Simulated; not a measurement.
# B2N3Ce3Ni2, PBE: a self-consistent calculation at fixed positions

Program: an electronic-structure code (development build), plane waves with its own PAW datasets. The cell is strained, with displaced atoms. It was generated, and needn't be a real material.

## Input

Lengths are in Å, energies in eV and positions fractional. Keys for the starting density, mixing and convergence are left out.

```yaml
crystal:
  lattice:
    - [-0.043008, 3.678612, -0.020373]
    - [3.714979, -0.043008, -0.025708]
    - [1.908777, 1.875487, -10.476495]
  atoms:
    - { symbol: B, position: [0.208051, 0.214174, 0.60319] }
    - { symbol: B, position: [0.77995, 0.81589, 0.392084] }
    - { symbol: "N", position: [0.112017, 0.131418, 0.783482] }
    - { symbol: "N", position: [0.894438, 0.902512, 0.235336] }
    - { symbol: Ce, position: [0.361455, 0.398277, 0.252146], spin: 1.0 }
    - { symbol: Ce, position: [0.616786, 0.623734, 0.750715], spin: -1.0 }
    - { symbol: "N", position: [0.495109, 0.491182, 0.002357] }
    - { symbol: Ce, position: [0.00904, 0.006514, 0.000547], spin: 1.0 }
    - { symbol: Ni, position: [0.232731, 0.73863, 0.504344], spin: -2.0 }
    - { symbol: Ni, position: [0.755184, 0.260903, 0.498369], spin: 2.0 }
kpoints:
  mp_grid: { grid: [5, 5, 2], shift: [0.0, 0.0, 0.0] }
magnetization:
  spin_polarized: true
scf:
  occupations: { method: gaussian, width: 0.0194 }
hamiltonian:
  pseudopotentials: { kind: paw }
  xc: pbe
basis:
  ecutwfc: 420
```

## Result

- Free energy: -32879.5679 eV per cell, -3287.9568 eV per atom (its zero depends on the PAW datasets)
- Energy extrapolated to zero smearing: -32879.5670 eV per cell
- Valence electrons: 93
- k-points at the start of the run: 26
- Spin: collinear
- Total spin moment of the cell: about -1.1 μB

Electrons near each atom are the smooth valence density's integral over a sphere (radii in Å: B 1.15, N 1.02, Ce 1.40, Ni 1.38). The spheres may overlap, only waves up to 11 Å⁻¹ are summed, and the values aren't ionic charges. The spin moments are the program's own, from other spheres that don't overlap.

| Atom | Electrons | Spin moment, μB |
|---|---|---|
| B 1 | 2.76 | 0.00 |
| B 2 | 2.97 | 0.00 |
| N 3 | 4.80 | 0.02 |
| N 4 | 4.87 | 0.01 |
| Ce 5 | 9.34 | -0.41 |
| Ce 6 | 9.32 | -0.47 |
| N 7 | 4.70 | 0.02 |
| Ce 8 | 9.43 | -0.15 |
| Ni 9 | 17.99 | 0.07 |
| Ni 10 | 17.98 | 0.07 |

Long-wave Fourier components of the smooth valence density, as its integral over the cell times exp(-iG·r), in electrons:

| h k l | d, Å | Re | Im |
|---|---|---|---|
| 0 0 1 | 10.452 | -22.3 | 0.04 |
| 0 0 2 | 5.226 | 21.3 | 0.60 |
| 0 1 1 | 3.666 | 2.88 | -0.93 |
| 0 1 0 | 3.648 | -2.23 | -0.59 |
| 1 0 1 | 3.629 | -0.83 | -1.37 |
| 1 0 0 | 3.615 | 2.61 | -1.06 |
| 0 0 3 | 3.484 | -21.2 | 1.18 |
| 0 1 2 | 3.297 | 2.46 | -0.03 |
| 1 0 2 | 3.268 | 3.14 | 0.43 |
| 0 1 -1 | 3.259 | 4.49 | -0.39 |
| 1 0 -1 | 3.237 | 0.46 | -0.18 |
| 0 1 3 | 2.796 | 2.77 | 0.84 |
| 1 0 3 | 2.777 | 2.46 | 1.37 |
| 0 1 -2 | 2.757 | 0.14 | -1.12 |

This state isn't known to be the ground state. An open f shell has many self-consistent states, and a run often ends in a higher one.
